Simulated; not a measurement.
# Cu3NbS4, r2SCAN: a self-consistent calculation at fixed positions

Program: an electronic-structure code (development build), plane waves with its own PAW datasets. The cell is strained, with displaced atoms. It was generated, and needn't be a real material.

## Input

Lengths are in Å, energies in eV and positions fractional. Keys for the starting density, mixing and convergence are left out.

```yaml
crystal:
  lattice:
    - [5.631642, 0.081461, 0.092567]
    - [0.081461, 5.432131, -0.049893]
    - [0.092567, -0.049893, 5.462161]
  atoms:
    - { symbol: Cu, position: [0.498072, 0.996127, 0.007656] }
    - { symbol: Cu, position: [0.036887, 0.522255, 0.981261] }
    - { symbol: Cu, position: [0.008237, 0.002749, 0.508686] }
    - { symbol: Nb, position: [0.023808, 0.000261, 0.979896] }
    - { symbol: S, position: [0.255821, 0.245884, 0.242186] }
    - { symbol: S, position: [0.23067, 0.759109, 0.744716] }
    - { symbol: S, position: [0.762597, 0.775914, 0.239094] }
    - { symbol: S, position: [0.7522, 0.248709, 0.786791] }
kpoints:
  mp_grid: { grid: [3, 4, 4], shift: [0.0, 0.5, 0.5] }
magnetization:
  spin_polarized: false
scf:
  occupations: { method: fermi_dirac }
  lower_state_search: "off"
hamiltonian:
  pseudopotentials: { kind: paw }
  xc: r2scan
basis:
  ecutwfc: 500
```

## Result

- Free energy: -28085.3820 eV per cell, -3510.6728 eV per atom (its zero depends on the PAW datasets)
- Energy extrapolated to zero smearing: -28085.3820 eV per cell
- Valence electrons: 94
- k-points at the start of the run: 24
- Spin: not polarised

Electrons near each atom are the smooth valence density's integral over a sphere (radii in Å: Cu 1.40, Nb 1.40, S 1.32). The spheres may overlap, only waves up to 11 Å⁻¹ are summed, and the values aren't ionic charges.

| Atom | Electrons |
|---|---|
| Cu 1 | 18.77 |
| Cu 2 | 18.82 |
| Cu 3 | 18.74 |
| Nb 4 | 11.93 |
| S 5 | 5.44 |
| S 6 | 5.79 |
| S 7 | 5.42 |
| S 8 | 5.46 |

Long-wave Fourier components of the smooth valence density, as the integral over the cell of the density times exp(-iG·r), in electrons:

| h k l | d, Å | Re | Im |
|---|---|---|---|
| 1 0 0 | 5.627 | 28.1 | -6.60 |
| 0 0 1 | 5.459 | 28.9 | 3.30 |
| 0 1 0 | 5.430 | 28.9 | 2.43 |
| 1 0 1 | 3.986 | -7.35 | 1.68 |
| 1 1 0 | 3.967 | -6.34 | 4.02 |
| 0 1 -1 | 3.887 | -6.83 | 3.11 |
| 1 0 -1 | 3.854 | -8.77 | -8.19 |
| 1 -1 0 | 3.850 | -7.47 | -0.70 |
| 0 1 1 | 3.814 | -7.60 | 0.90 |
| 1 1 1 | 3.224 | -36.3 | 17.3 |
| 1 -1 1 | 3.202 | -37.3 | -9.72 |
| 1 1 -1 | 3.194 | -36.4 | -7.35 |
| 1 -1 -1 | 3.094 | -37.9 | 11.2 |
| 2 0 0 | 2.814 | 37.7 | -9.26 |

This state isn't known to be the ground state.
